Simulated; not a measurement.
# Sc2Ce2Si2, PBE: a self-consistent calculation at fixed positions

Program: an electronic-structure code (development build), plane waves with its own PAW datasets. The cell is a slab in vacuum. It was generated, and needn't be a real material.

## Input

Lengths are in Å, energies in eV and positions fractional. Keys for the starting density, mixing and convergence are left out.

```yaml
crystal:
  lattice:
    - [4.318214, 0.0, 0.0]
    - [0.077145, 4.347611, 0.0]
    - [0.0, 0.0, 22.75506907]
  atoms:
    - { symbol: Sc, position: [0.540894, 0.078437, 0.37354314] }
    - { symbol: Sc, position: [0.049152, 0.567069, 0.38376421] }
    - { symbol: Ce, position: [0.59609, 0.548421, 0.49747415] }
    - { symbol: Ce, position: [0.133194, 0.111902, 0.58779548] }
    - { symbol: Si, position: [0.576935, 0.603691, 0.62645686] }
    - { symbol: Si, position: [0.065998, 0.056101, 0.46669772] }
kpoints:
  mp_grid: { grid: [4, 4, 1], shift: [0.5, 0.5, 0.0] }
magnetization:
  spin_polarized: false
scf:
  occupations: { method: fermi_dirac, width: 0.0149 }
  lower_state_search: "off"
hamiltonian:
  pseudopotentials: { kind: paw }
  xc: pbe
efield:
  axis: 3
  dipole_correction: true
  amplitude: 0.112
basis:
  ecutwfc: 420
```

## Result

- Free energy: -18693.4846 eV per cell, -3115.5808 eV per atom (its zero depends on the PAW datasets)
- Energy extrapolated to zero smearing: -18693.4764 eV per cell
- Valence electrons: 54
- k-points at the start of the run: 8
- Spin: not polarised

Electrons near each atom are the smooth valence density's integral over a sphere (radii in Å: Sc 1.40, Ce 1.40, Si 1.40). The spheres may overlap, only waves up to 11 Å⁻¹ are summed, and the values aren't ionic charges.

| Atom | Electrons |
|---|---|
| Sc 1 | 9.44 |
| Sc 2 | 9.52 |
| Ce 3 | 9.37 |
| Ce 4 | 9.31 |
| Si 5 | 3.04 |
| Si 6 | 3.37 |

Long-wave Fourier components of the smooth valence density, as its integral over the cell times exp(-iG·r), in electrons:

| h k l | d, Å | Re | Im |
|---|---|---|---|
| 0 0 1 | 22.755 | -44.1 | -7.04 |
| 0 0 2 | 11.377 | 20.4 | 9.14 |
| 0 0 3 | 7.585 | 3.20 | -4.95 |
| 0 0 4 | 5.689 | -15.3 | -2.60 |
| 0 0 5 | 4.551 | 13.0 | 8.66 |
| 0 1 0 | 4.348 | -1.40 | -2.39 |
| 1 0 0 | 4.317 | -1.16 | -1.51 |
| 0 1 1 | 4.270 | 2.73 | 2.88 |
| 0 1 -1 | 4.270 | 1.12 | 0.69 |
| 1 0 1 | 4.242 | 2.67 | 2.09 |
| 1 0 -1 | 4.242 | -0.74 | -0.14 |
| 0 1 2 | 4.061 | -5.15 | -2.81 |
| 0 1 -2 | 4.061 | -1.34 | 2.37 |
| 1 0 2 | 4.037 | -3.80 | -1.19 |

This state isn't known to be the ground state.
